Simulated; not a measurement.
# ZnAlGeH, r2SCAN: a self-consistent calculation at fixed positions

Program: an electronic-structure code (development build), plane waves with its own PAW datasets. The cell is a known structure type with other elements put in, at an estimated volume. It was generated, and needn't be a real material.

## Input

Lengths are in Å, energies in eV and positions fractional. Keys for the starting density, mixing and convergence are left out.

```yaml
crystal:
  lattice:
    - [1.927231, 3.33806, 0.0]
    - [-1.927231, 3.33806, 0.0]
    - [0.0, 0.0, 4.627352]
  atoms:
    - { symbol: Zn, position: [0.0, 0.0, 0.0] }
    - { symbol: Al, position: [0.66667, 0.66666, 0.5395] }
    - { symbol: Ge, position: [0.33333, 0.33334, 0.4551] }
    - { symbol: H, position: [0.66667, 0.66666, 0.8703] }
kpoints:
  mp_grid: { grid: [5, 5, 4], shift: [0.0, 0.0, 0.5] }
magnetization:
  spin_polarized: false
scf:
  occupations: { method: fermi_dirac }
  lower_state_search: "off"
hamiltonian:
  pseudopotentials: { kind: paw }
  xc: r2scan
basis:
  ecutwfc: 500
```

## Result

- Free energy: -8182.4585 eV per cell, -2045.6146 eV per atom (its zero depends on the PAW datasets)
- Energy extrapolated to zero smearing: -8182.4444 eV per cell
- Valence electrons: 30
- k-points at the start of the run: 14
- Spin: not polarised

Electrons near each atom are the smooth valence density's integral over a sphere (radii in Å: Zn 1.40, Al 1.40, Ge 1.40, H 0.66). The spheres may overlap, only waves up to 11 Å⁻¹ are summed, and the values aren't ionic charges.

| Atom | Electrons |
|---|---|
| Zn 1 | 10.85 |
| Al 2 | 2.78 |
| Ge 3 | 13.37 |
| H 4 | 0.73 |

Long-wave Fourier components of the smooth valence density, as its integral over the cell times exp(-iG·r), in electrons:

| h k l | d, Å | Re | Im |
|---|---|---|---|
| 0 0 1 | 4.627 | -2.13 | -2.28 |
| 1 0 0 | 3.338 | 2.94 | -7.60 |
| 0 1 0 | 3.338 | 2.94 | -7.60 |
| 1 1 0 | 3.338 | 2.94 | 7.60 |
| 1 0 1 | 2.707 | 9.51 | 8.68 |
| 1 0 -1 | 2.707 | 14.9 | 6.81 |
| 0 1 1 | 2.707 | 9.51 | 8.68 |
| 0 1 -1 | 2.707 | 14.9 | 6.81 |
| 1 1 1 | 2.707 | 14.9 | -6.81 |
| 1 1 -1 | 2.707 | 9.51 | -8.68 |
| 0 0 2 | 2.314 | 14.2 | 4.94 |
| 1 -1 0 | 1.927 | 13.5 | 0.00 |
| 2 1 0 | 1.927 | 13.5 | 0.00 |
| 1 2 0 | 1.927 | 13.5 | 0.00 |

This state isn't known to be the ground state.
